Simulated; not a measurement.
# Ca4Al4F20, r2SCAN: a self-consistent calculation at fixed positions

Program: an electronic-structure code (development build), plane waves with its own PAW datasets. The cell is strained, with displaced atoms. It was generated, and needn't be a real material.

## Input

Lengths are in Å, energies in eV and positions fractional. Keys for the starting density, mixing and convergence are left out.

```yaml
crystal:
  lattice:
    - [1.114908, 3.220063, 6.633765]
    - [4.372246, -3.345971, -0.028768]
    - [2.900083, 6.325147, -6.600887]
  atoms:
    - { symbol: Ca, position: [0.392919, 0.600591, 0.14694] }
    - { symbol: Ca, position: [0.898562, 0.1033, 0.648213] }
    - { symbol: Ca, position: [0.100008, 0.892979, 0.350257] }
    - { symbol: Ca, position: [0.599033, 0.400066, 0.85375] }
    - { symbol: Al, position: [0.999982, 0.003367, 0.003452] }
    - { symbol: Al, position: [0.497023, 0.505851, 0.499473] }
    - { symbol: Al, position: [0.254708, 0.751422, 0.754416] }
    - { symbol: Al, position: [0.753308, 0.253543, 0.246321] }
    - { symbol: F, position: [0.093879, 0.897507, 0.845213] }
    - { symbol: F, position: [0.592371, 0.419663, 0.341427] }
    - { symbol: F, position: [0.398615, 0.598161, 0.656889] }
    - { symbol: F, position: [0.904217, 0.09324, 0.158963] }
    - { symbol: F, position: [0.352963, 0.676511, 0.380233] }
    - { symbol: F, position: [0.852667, 0.173409, 0.879657] }
    - { symbol: F, position: [0.117265, 0.862772, 0.589427] }
    - { symbol: F, position: [0.608995, 0.363612, 0.089908] }
    - { symbol: F, position: [0.152024, 0.821065, 0.129169] }
    - { symbol: F, position: [0.648723, 0.325972, 0.620254] }
    - { symbol: F, position: [0.382417, 0.626678, 0.908273] }
    - { symbol: F, position: [0.879857, 0.133912, 0.412724] }
    - { symbol: F, position: [0.320593, 0.236581, 0.442337] }
    - { symbol: F, position: [0.81892, 0.723058, 0.932695] }
    - { symbol: F, position: [0.404612, 0.032495, 0.790996] }
    - { symbol: F, position: [0.908471, 0.543045, 0.294234] }
    - { symbol: F, position: [0.177507, 0.266187, 0.065456] }
    - { symbol: F, position: [0.680046, 0.768899, 0.561669] }
    - { symbol: F, position: [0.089684, 0.464514, 0.707098] }
    - { symbol: F, position: [0.58754, 0.969846, 0.20864] }
kpoints:
  mp_grid: { grid: [3, 4, 2], shift: [0.5, 0.0, 0.5] }
magnetization:
  spin_polarized: false
scf:
  occupations: { method: fermi_dirac }
  lower_state_search: "off"
hamiltonian:
  pseudopotentials: { kind: paw }
  xc: r2scan
basis:
  ecutwfc: 500
```

## Result

- Free energy: -25697.3972 eV per cell, -917.7642 eV per atom (its zero depends on the PAW datasets)
- Energy extrapolated to zero smearing: -25697.3972 eV per cell
- Valence electrons: 192
- k-points at the start of the run: 12
- Spin: not polarised

Electrons near each atom are the smooth valence density's integral over a sphere (radii in Å: Ca 1.40, Al 1.40, F 0.96). The spheres may overlap, only waves up to 11 Å⁻¹ are summed, and the values aren't ionic charges.

| Atom | Electrons |
|---|---|
| Ca 1 | 8.58 |
| Ca 2 | 8.58 |
| Ca 3 | 8.59 |
| Ca 4 | 8.58 |
| Al 5 | 4.36 |
| Al 6 | 4.60 |
| Al 7 | 4.84 |
| Al 8 | 4.43 |
| F 9 | 6.83 |
| F 10 | 6.82 |
| F 11 | 6.84 |
| F 12 | 6.84 |
| F 13 | 6.81 |
| F 14 | 6.80 |
| F 15 | 6.80 |
| F 16 | 6.81 |
| F 17 | 6.79 |
| F 18 | 6.79 |
| F 19 | 6.82 |
| F 20 | 6.80 |
| F 21 | 6.83 |
| F 22 | 6.82 |
| F 23 | 6.84 |
| F 24 | 6.83 |
| F 25 | 6.84 |
| F 26 | 6.83 |
| F 27 | 6.82 |
| F 28 | 6.82 |

Long-wave Fourier components of the smooth valence density, as its integral over the cell times exp(-iG·r), in electrons:

| h k l | d, Å | Re | Im |
|---|---|---|---|
| 0 0 1 | 8.997 | -0.53 | -0.09 |
| 1 0 0 | 7.005 | -0.14 | -0.97 |
| 1 0 -1 | 6.622 | -0.59 | -0.48 |
| 0 1 0 | 5.324 | -1.31 | 1.24 |
| 0 1 -1 | 5.071 | -3.73 | -0.57 |
| 1 0 1 | 4.842 | -1.24 | -0.08 |
| 1 -1 0 | 4.727 | 9.98 | 0.03 |
| 0 0 2 | 4.498 | -10.4 | -0.06 |
| 1 0 -2 | 4.475 | 0.56 | 0.60 |
| 1 -1 -1 | 4.228 | 0.43 | -0.21 |
| 0 1 1 | 4.211 | -1.07 | -1.07 |
| 1 -1 1 | 4.142 | -0.19 | -0.81 |
| 1 1 -1 | 4.074 | -0.33 | 0.56 |
| 1 1 0 | 3.876 | 56.4 | 1.04 |

This state isn't known to be the ground state.
